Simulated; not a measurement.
# Cu2Si2Dy2, PBE: a self-consistent calculation at fixed positions

Program: an electronic-structure code (development build), plane waves with its own PAW datasets. The cell is a known structure type with other elements put in, then strained and with its atoms displaced. It was generated, and needn't be a real material.

## Input

Lengths are in Å, energies in eV and positions fractional. Keys for the starting density, mixing and convergence are left out.

```yaml
crystal:
  lattice:
    - [4.000192, 0.021293, 0.002541]
    - [-1.981656, 3.466815, 0.121156]
    - [0.00479, 0.266516, 7.47594]
  atoms:
    - { symbol: Cu, position: [0.333726, 0.672207, 0.746506] }
    - { symbol: Cu, position: [0.660874, 0.340927, 0.253031] }
    - { symbol: Si, position: [0.335095, 0.670173, 0.245471] }
    - { symbol: Si, position: [0.659844, 0.326772, 0.750584] }
    - { symbol: Dy, position: [0.999504, 0.99379, 0.995981] }
    - { symbol: Dy, position: [0.992702, 0.999412, 0.497726] }
kpoints:
  mp_grid: { grid: [5, 5, 3], shift: [0.0, 0.0, 0.0] }
magnetization:
  spin_polarized: false
scf:
  occupations: { method: fermi_dirac }
  lower_state_search: "off"
hamiltonian:
  pseudopotentials: { kind: paw }
  xc: pbe
basis:
  ecutwfc: 420
```

## Result

- Free energy: -35728.6722 eV per cell, -5954.7787 eV per atom (its zero depends on the PAW datasets)
- Energy extrapolated to zero smearing: -35727.9214 eV per cell
- Valence electrons: 86
- k-points at the start of the run: 38
- Spin: not polarised

Electrons near each atom are the smooth valence density's integral over a sphere (radii in Å: Cu 1.40, Si 1.40, Dy 1.40). The spheres may overlap, only waves up to 11 Å⁻¹ are summed, and the values aren't ionic charges.

| Atom | Electrons |
|---|---|
| Cu 1 | 18.94 |
| Cu 2 | 18.94 |
| Si 3 | 3.65 |
| Si 4 | 3.66 |
| Dy 5 | 17.97 |
| Dy 6 | 17.96 |

Long-wave Fourier components of the smooth valence density, as its integral over the cell times exp(-iG·r), in electrons:

| h k l | d, Å | Re | Im |
|---|---|---|---|
| 0 0 1 | 7.462 | -0.64 | 0.20 |
| 0 0 2 | 3.731 | -6.29 | 0.97 |
| 1 0 0 | 3.482 | 10.2 | 0.39 |
| 0 1 0 | 3.471 | 10.7 | 1.23 |
| 1 -1 0 | 3.450 | 11.4 | -0.79 |
| 0 1 1 | 3.236 | -23.2 | 1.70 |
| 1 0 1 | 3.200 | 23.6 | -0.01 |
| 1 -1 -1 | 3.174 | 24.1 | 0.35 |
| 1 0 -1 | 3.112 | -22.9 | -1.08 |
| 1 -1 1 | 3.091 | -23.5 | -2.37 |
| 0 1 -1 | 3.065 | 23.5 | -0.79 |
| 0 1 2 | 2.636 | 38.3 | 0.85 |
| 1 0 2 | 2.593 | 36.2 | 1.73 |
| 1 -1 -2 | 2.578 | 34.9 | -0.17 |

This state isn't known to be the ground state.
